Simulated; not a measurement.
# Cs2Y2CdSe6, a composed functional: a self-consistent calculation at fixed positions

Program: an electronic-structure code (development build), plane waves with its own PAW datasets. The cell is a crystal's, with a point defect. It was generated, and needn't be a real material.

## Input

Lengths are in Å, energies in eV and positions fractional. Keys for the starting density, mixing and convergence are left out.

```yaml
crystal:
  lattice:
    - [4.298955, 0.010728, -0.009204]
    - [2.129458, -7.981752, -0.030729]
    - [0.024026, -0.036547, -11.118516]
  atoms:
    - { symbol: Cs, position: [0.692342, 0.495167, 0.738237] }
    - { symbol: Cs, position: [0.275957, 0.461328, 0.246354] }
    - { symbol: "Y", position: [0.944311, 0.007392, 0.994297] }
    - { symbol: "Y", position: [0.037947, 0.987125, 0.509755] }
    - { symbol: Cd, position: [0.422493, 0.082708, 0.752261] }
    - { symbol: Se, position: [0.380717, 0.251204, 0.956895] }
    - { symbol: Se, position: [0.649504, 0.77085, 0.450348] }
    - { symbol: Se, position: [0.611173, 0.7544, 0.033465] }
    - { symbol: Se, position: [0.380052, 0.226558, 0.531729] }
    - { symbol: Se, position: [0.988718, 0.917268, 0.773034] }
    - { symbol: Se, position: [0.949854, 0.152426, 0.257167] }
kpoints:
  mp_grid: { grid: [4, 3, 2], shift: [0.5, 0.0, 0.0] }
magnetization:
  spin_polarized: false
scf:
  occupations: { method: fermi_dirac }
  lower_state_search: "off"
hamiltonian:
  pseudopotentials: { kind: paw }
  xc: { exchange: r2scan, correlation: pbesol }
total_charge: -1
basis:
  ecutwfc: 500
```

## Result

- Free energy: -60316.1538 eV per cell, -5483.2867 eV per atom (its zero depends on the PAW datasets)
- Energy extrapolated to zero smearing: -60316.0418 eV per cell
- Valence electrons: 157
- k-points at the start of the run: 12
- Spin: not polarised

Electrons near each atom are the smooth valence density's integral over a sphere (radii in Å: Cs 1.40, Y 1.40, Cd 1.40, Se 1.40). The spheres may overlap, only waves up to 11 Å⁻¹ are summed, and the values aren't ionic charges.

| Atom | Electrons |
|---|---|
| Cs 1 | 6.69 |
| Cs 2 | 6.72 |
| Y 3 | 8.81 |
| Y 4 | 8.74 |
| Cd 5 | 18.89 |
| Se 6 | 15.15 |
| Se 7 | 15.09 |
| Se 8 | 15.01 |
| Se 9 | 15.13 |
| Se 10 | 15.36 |
| Se 11 | 14.96 |

Long-wave Fourier components of the smooth valence density, as its integral over the cell times exp(-iG·r), in electrons:

| h k l | d, Å | Re | Im |
|---|---|---|---|
| 0 0 1 | 11.118 | 1.58 | 19.1 |
| 0 1 0 | 7.987 | 46.9 | -15.7 |
| 0 1 1 | 6.507 | 1.09 | 21.1 |
| 0 1 -1 | 6.467 | -4.32 | -19.3 |
| 0 0 2 | 5.559 | 9.05 | 8.58 |
| 0 1 2 | 4.577 | -5.73 | 19.1 |
| 0 1 -2 | 4.549 | -3.35 | 8.72 |
| 1 0 0 | 4.156 | -14.7 | -0.79 |
| 1 1 0 | 4.146 | -18.9 | 2.95 |
| 0 2 0 | 3.994 | -18.0 | -11.1 |
| 1 0 1 | 3.896 | 9.25 | -11.8 |
| 1 1 1 | 3.892 | -9.95 | -8.92 |
| 1 0 -1 | 3.890 | -11.8 | 15.1 |
| 1 1 -1 | 3.877 | 18.7 | 14.2 |

This state isn't known to be the ground state.
